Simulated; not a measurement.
# Pd4Ga4, PBE: a self-consistent calculation at fixed positions

Program: an electronic-structure code (development build), plane waves with its own PAW datasets. The cell is strained, with displaced atoms. It was generated, and needn't be a real material.

## Input

Lengths are in Å, energies in eV and positions fractional. Keys for the starting density, mixing and convergence are left out.

```yaml
crystal:
  lattice:
    - [4.924097, -0.127301, 0.022627]
    - [-0.127301, 4.887566, 0.094888]
    - [0.022627, 0.094888, 4.823423]
  atoms:
    - { symbol: Pd, position: [0.430811, 0.417501, 0.386541] }
    - { symbol: Pd, position: [0.092752, 0.617237, 0.877805] }
    - { symbol: Pd, position: [0.944549, 0.093982, 0.614194] }
    - { symbol: Pd, position: [0.614784, 0.93547, 0.098049] }
    - { symbol: Ga, position: [0.074125, 0.044585, 0.115488] }
    - { symbol: Ga, position: [0.409948, 0.917384, 0.609319] }
    - { symbol: Ga, position: [0.596661, 0.395606, 0.945429] }
    - { symbol: Ga, position: [0.879454, 0.644128, 0.408897] }
kpoints:
  mp_grid: { grid: [4, 4, 4], shift: [0.0, 0.0, 0.0] }
magnetization:
  spin_polarized: false
scf:
  occupations: { method: fermi_dirac }
  lower_state_search: "off"
hamiltonian:
  pseudopotentials: { kind: paw }
  xc: pbe
basis:
  ecutwfc: 420
```

## Result

- Free energy: -43026.7065 eV per cell, -5378.3383 eV per atom (its zero depends on the PAW datasets)
- Energy extrapolated to zero smearing: -43026.6698 eV per cell
- Valence electrons: 124
- k-points at the start of the run: 36
- Spin: not polarised

Electrons near each atom are the smooth valence density's integral over a sphere (radii in Å: Pd 1.40, Ga 1.40). The spheres may overlap, only waves up to 11 Å⁻¹ are summed, and the values aren't ionic charges.

| Atom | Electrons |
|---|---|
| Pd 1 | 17.47 |
| Pd 2 | 17.49 |
| Pd 3 | 17.55 |
| Pd 4 | 17.67 |
| Ga 5 | 12.50 |
| Ga 6 | 12.31 |
| Ga 7 | 12.41 |
| Ga 8 | 12.43 |

Long-wave Fourier components of the smooth valence density, as the integral over the cell of the density times exp(-iG·r), in electrons:

| h k l | d, Å | Re | Im |
|---|---|---|---|
| 1 0 0 | 4.919 | 1.28 | 3.48 |
| 0 1 0 | 4.880 | 6.76 | 4.60 |
| 0 0 1 | 4.821 | 1.21 | -0.78 |
| 1 -1 0 | 3.558 | 5.98 | -2.24 |
| 0 1 1 | 3.499 | 0.17 | 3.59 |
| 1 0 1 | 3.462 | 4.54 | 14.2 |
| 1 0 -1 | 3.424 | -6.63 | -8.11 |
| 1 1 0 | 3.377 | 7.19 | 10.4 |
| 0 1 -1 | 3.364 | 2.68 | 1.97 |
| 1 -1 -1 | 2.892 | -8.07 | 18.4 |
| 1 -1 1 | 2.835 | -12.3 | -19.1 |
| 1 1 1 | 2.812 | 3.73 | 14.3 |
| 1 1 -1 | 2.722 | -3.38 | -1.09 |
| 2 0 0 | 2.459 | 30.1 | -3.59 |

This state isn't known to be the ground state.
